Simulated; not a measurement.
# SnNbCl3, PBE: a self-consistent calculation at fixed positions

Program: an electronic-structure code (development build), plane waves with its own PAW datasets. The cell is a known structure type with other elements put in, at an estimated volume. It was generated, and needn't be a real material.

## Input

Lengths are in Å, energies in eV and positions fractional. Keys for the starting density, mixing and convergence are left out.

```yaml
crystal:
  lattice:
    - [5.23249, 0.0, 0.0]
    - [0.0, 5.23249, 0.0]
    - [0.0, 0.0, 5.23249]
  atoms:
    - { symbol: Sn, position: [0.5, 0.5, 0.5] }
    - { symbol: Nb, position: [0.0, 0.0, 0.0] }
    - { symbol: Cl, position: [0.5, 0.5, 0.0] }
    - { symbol: Cl, position: [0.0, 0.5, 0.5] }
    - { symbol: Cl, position: [0.5, 0.0, 0.5] }
kpoints:
  mp_grid: { grid: [4, 4, 4], shift: [0.0, 0.0, 0.0] }
magnetization:
  spin_polarized: false
scf:
  occupations: { method: gaussian, width: 0.0642 }
  lower_state_search: "off"
hamiltonian:
  pseudopotentials: { kind: paw }
  xc: pbe
basis:
  ecutwfc: 420
```

## Result

- Free energy: -13811.3950 eV per cell, -2762.2790 eV per atom (its zero depends on the PAW datasets)
- Energy extrapolated to zero smearing: -13811.3699 eV per cell
- Valence electrons: 48
- k-points at the start of the run: 10
- Spin: not polarised

Electrons near each atom are the smooth valence density's integral over a sphere (radii in Å: Sn 1.40, Nb 1.40, Cl 1.28). The spheres may overlap, only waves up to 11 Å⁻¹ are summed, and the values aren't ionic charges.

| Atom | Electrons |
|---|---|
| Sn 1 | 12.20 |
| Nb 2 | 10.87 |
| Cl 3 | 6.21 |
| Cl 4 | 6.21 |
| Cl 5 | 6.21 |

Long-wave Fourier components of the smooth valence density, as its integral over the cell times exp(-iG·r), in electrons:

| h k l | d, Å | Re | Im |
|---|---|---|---|
| 0 0 1 | 5.232 | -6.79 | 0.00 |
| 0 1 0 | 5.232 | -6.79 | 0.00 |
| 1 0 0 | 5.232 | -6.79 | 0.00 |
| 0 1 1 | 3.700 | 13.1 | 0.00 |
| 0 1 -1 | 3.700 | 13.1 | 0.00 |
| 1 0 1 | 3.700 | 13.1 | 0.00 |
| 1 0 -1 | 3.700 | 13.1 | 0.00 |
| 1 1 0 | 3.700 | 13.1 | 0.00 |
| 1 -1 0 | 3.700 | 13.1 | 0.00 |
| 1 1 1 | 3.021 | 9.24 | 0.00 |
| 1 1 -1 | 3.021 | 9.24 | 0.00 |
| 1 -1 1 | 3.021 | 9.24 | 0.00 |
| 1 -1 -1 | 3.021 | 9.24 | 0.00 |
| 0 0 2 | 2.616 | 21.5 | 0.00 |

This state isn't known to be the ground state.
